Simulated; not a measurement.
# HfSb2F6, PBE: a self-consistent calculation at fixed positions

Program: an electronic-structure code (development build), plane waves with its own PAW datasets. The cell is disordered. It was generated, and needn't be a real material.

## Input

Lengths are in Å, energies in eV and positions fractional. Keys for the starting density, mixing and convergence are left out.

```yaml
crystal:
  lattice:
    - [6.146828, -0.166541, -0.746419]
    - [-0.331846, 4.874914, -0.407835]
    - [0.179361, 0.353815, 5.009225]
  atoms:
    - { symbol: Hf, position: [0.847285, 0.294255, 0.94912] }
    - { symbol: Sb, position: [0.804173, 0.810386, 0.439089] }
    - { symbol: Sb, position: [0.484247, 0.275273, 0.416722] }
    - { symbol: F, position: [0.307223, 0.247212, 0.940236] }
    - { symbol: F, position: [0.261247, 0.845741, 0.50262] }
    - { symbol: F, position: [0.208784, 0.528754, 0.708261] }
    - { symbol: F, position: [0.210129, 0.565335, 0.229197] }
    - { symbol: F, position: [0.047884, 0.823625, 0.053969] }
    - { symbol: F, position: [0.559745, 0.725132, 0.828818] }
kpoints:
  mp_grid: { grid: [3, 4, 4], shift: [0.0, 0.5, 0.5] }
magnetization:
  spin_polarized: false
scf:
  occupations: { method: fermi_dirac }
  lower_state_search: "off"
hamiltonian:
  pseudopotentials: { kind: paw }
  xc: pbe
basis:
  ecutwfc: 420
```

## Result

- Free energy: -33529.7982 eV per cell, -3725.5331 eV per atom (its zero depends on the PAW datasets)
- Energy extrapolated to zero smearing: -33529.7129 eV per cell
- Valence electrons: 98
- k-points at the start of the run: 24
- Spin: not polarised

Electrons near each atom are the smooth valence density's integral over a sphere (radii in Å: Hf 1.40, Sb 1.40, F 0.96). The spheres may overlap, only waves up to 11 Å⁻¹ are summed, and the values aren't ionic charges.

| Atom | Electrons |
|---|---|
| Hf 1 | 23.29 |
| Sb 2 | 12.76 |
| Sb 3 | 12.68 |
| F 4 | 6.55 |
| F 5 | 6.55 |
| F 6 | 6.52 |
| F 7 | 6.59 |
| F 8 | 6.57 |
| F 9 | 6.55 |

Long-wave Fourier components of the smooth valence density, as its integral over the cell times exp(-iG·r), in electrons:

| h k l | d, Å | Re | Im |
|---|---|---|---|
| 1 0 0 | 6.148 | 5.33 | 4.22 |
| 0 0 1 | 5.005 | 7.20 | 2.37 |
| 0 1 0 | 4.885 | -9.91 | -6.64 |
| 1 0 -1 | 4.061 | 20.1 | 7.99 |
| 1 -1 0 | 3.995 | -7.47 | 0.90 |
| 1 0 1 | 3.724 | 14.7 | 7.35 |
| 1 1 0 | 3.675 | 7.56 | 10.3 |
| 0 1 -1 | 3.536 | -11.5 | -15.7 |
| 0 1 1 | 3.457 | -3.06 | -23.3 |
| 1 -1 -1 | 3.183 | -2.52 | 14.9 |
| 2 0 0 | 3.074 | -15.1 | 15.9 |
| 1 1 -1 | 3.066 | -6.15 | -20.6 |
| 1 -1 1 | 3.065 | -25.5 | 5.35 |
| 1 1 1 | 2.868 | 25.5 | -19.2 |

This state isn't known to be the ground state.
